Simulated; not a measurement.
# K2Cu3Cl2O4, PBE: a self-consistent calculation at fixed positions

Program: an electronic-structure code (development build), plane waves with its own PAW datasets. The cell is a known structure type with other elements put in, at an estimated volume. It was generated, and needn't be a real material.

## Input

Lengths are in Å, energies in eV and positions fractional. Keys for the starting density, mixing and convergence are left out.

```yaml
crystal:
  lattice:
    - [0.0, 5.379004, 0.0]
    - [5.379004, 0.0, 0.0]
    - [2.689502, 2.689502, -7.067953]
  atoms:
    - { symbol: K, position: [0.365, 0.365, 0.27] }
    - { symbol: K, position: [0.635, 0.635, 0.73] }
    - { symbol: Cu, position: [0.5, 0.0, 0.0] }
    - { symbol: Cu, position: [0.0, 0.5, 0.0] }
    - { symbol: Cu, position: [0.0, 0.0, 0.0] }
    - { symbol: Cl, position: [0.75, 0.25, 0.5] }
    - { symbol: Cl, position: [0.25, 0.75, 0.5] }
    - { symbol: O, position: [0.25, 0.25, 0.0] }
    - { symbol: O, position: [0.25, 0.75, 0.0] }
    - { symbol: O, position: [0.75, 0.75, 0.0] }
    - { symbol: O, position: [0.75, 0.25, 0.0] }
kpoints:
  mp_grid: { grid: [4, 4, 3], shift: [0.0, 0.0, 0.0] }
magnetization:
  spin_polarized: false
scf:
  occupations: { method: gaussian, width: 0.0772 }
  lower_state_search: "off"
hamiltonian:
  pseudopotentials: { kind: paw }
  xc: pbe
basis:
  ecutwfc: 420
```

## Result

- Free energy: -27379.1765 eV per cell, -2489.0160 eV per atom (its zero depends on the PAW datasets)
- Energy extrapolated to zero smearing: -27379.1613 eV per cell
- Valence electrons: 113
- k-points at the start of the run: 17
- Spin: not polarised

Electrons near each atom are the smooth valence density's integral over a sphere (radii in Å: K 1.40, Cu 1.40, Cl 1.28, O 0.95). The spheres may overlap, only waves up to 11 Å⁻¹ are summed, and the values aren't ionic charges.

| Atom | Electrons |
|---|---|
| K 1 | 7.87 |
| K 2 | 7.87 |
| Cu 3 | 19.24 |
| Cu 4 | 19.24 |
| Cu 5 | 19.32 |
| Cl 6 | 6.13 |
| Cl 7 | 6.13 |
| O 8 | 5.64 |
| O 9 | 5.64 |
| O 10 | 5.64 |
| O 11 | 5.64 |

Long-wave Fourier components of the smooth valence density, as its integral over the cell times exp(-iG·r), in electrons:

| h k l | d, Å | Re | Im |
|---|---|---|---|
| 0 0 1 | 7.068 | 61.7 | 0.00 |
| 0 1 0 | 5.027 | 7.56 | 0.00 |
| 0 1 1 | 5.027 | 7.56 | 0.00 |
| 1 0 0 | 5.027 | 7.56 | 0.00 |
| 1 0 1 | 5.027 | 7.56 | 0.00 |
| 1 1 1 | 3.804 | -12.9 | 0.00 |
| 1 -1 0 | 3.804 | -12.9 | 0.00 |
| 0 1 2 | 3.544 | 24.9 | 0.00 |
| 0 1 -1 | 3.544 | 24.9 | 0.00 |
| 1 0 2 | 3.544 | 24.9 | 0.00 |
| 1 0 -1 | 3.544 | 24.9 | 0.00 |
| 0 0 2 | 3.534 | 62.8 | 0.00 |
| 1 1 0 | 3.349 | -8.29 | 0.00 |
| 1 1 2 | 3.349 | -8.29 | 0.00 |

This state isn't known to be the ground state.
